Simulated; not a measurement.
# BaY2NiO5, PBE0: a self-consistent calculation at fixed positions

Program: an electronic-structure code (development build), plane waves with its own PAW datasets. The cell is a known structure type with other elements put in, at an estimated volume. It was generated, and needn't be a real material.

## Input

Lengths are in Å, energies in eV and positions fractional. Keys for the starting density, mixing and convergence are left out.

```yaml
crystal:
  lattice:
    - [0.0, 5.840985, 0.0]
    - [3.832953, 0.0, 0.0]
    - [1.916476, 2.920492, -5.649911]
  atoms:
    - { symbol: Ba, position: [0.5, 0.5, 0.0] }
    - { symbol: "Y", position: [0.20323, 0.70323, 0.59354] }
    - { symbol: "Y", position: [0.79677, 0.29677, 0.40646] }
    - { symbol: Ni, position: [0.0, 0.0, 0.0] }
    - { symbol: O, position: [0.3897, 0.1504, 0.6992] }
    - { symbol: O, position: [0.9111, 0.1504, 0.6992] }
    - { symbol: O, position: [0.6103, 0.8496, 0.3008] }
    - { symbol: O, position: [0.0889, 0.8496, 0.3008] }
    - { symbol: O, position: [0.0, 0.5, 0.0] }
kpoints:
  mp_grid: { grid: [2, 3, 2], shift: [0, 0, 0] }
magnetization:
  spin_polarized: false
scf:
  occupations: { method: fermi_dirac, width: 0.0119 }
hamiltonian:
  pseudopotentials: { kind: paw }
  xc: pbe0
basis:
  ecutwfc: 420
```

## Result

The hybrid ran on the mesh above. Its free energy and density were then corrected to a 4×5×3 mesh, by adding the change that a PBE run showed between the two meshes.

- Free energy: -22341.4611 eV per cell, -2482.3846 eV per atom (its zero depends on the PAW datasets)
- Valence electrons: 80
- k-points at the start of the run: 6
- Spin: not polarised

Electrons near each atom are the smooth valence density's integral over a sphere (radii in Å: Ba 1.40, Y 1.40, Ni 1.38, O 0.95). The spheres may overlap, only waves up to 11 Å⁻¹ are summed, and the values aren't ionic charges.

| Atom | Electrons |
|---|---|
| Ba 1 | 7.32 |
| Y 2 | 8.95 |
| Y 3 | 8.95 |
| Ni 4 | 17.85 |
| O 5 | 5.70 |
| O 6 | 5.70 |
| O 7 | 5.70 |
| O 8 | 5.70 |
| O 9 | 5.80 |

Long-wave Fourier components of the smooth valence density, as its integral over the cell times exp(-iG·r), in electrons:

| h k l | d, Å | Re | Im |
|---|---|---|---|
| 0 0 1 | 5.650 | 7.78 | 0.00 |
| 1 0 0 | 5.189 | 20.7 | 0.00 |
| 1 0 1 | 5.189 | 20.7 | 0.00 |
| 0 1 0 | 3.630 | 13.3 | 0.00 |
| 0 1 1 | 3.630 | 13.3 | 0.00 |
| 1 1 1 | 3.205 | 2.87 | 0.00 |
| 1 -1 0 | 3.205 | 2.87 | 0.00 |
| 1 0 -1 | 3.166 | 4.87 | 0.00 |
| 1 0 2 | 3.166 | 4.87 | 0.00 |
| 2 0 1 | 2.921 | 13.2 | 0.00 |
| 0 0 2 | 2.825 | 10.2 | 0.00 |
| 1 1 0 | 2.787 | 19.4 | 0.00 |
| 1 1 2 | 2.787 | 19.4 | 0.00 |
| 1 -1 1 | 2.787 | 19.4 | 0.00 |

This state isn't known to be the ground state.
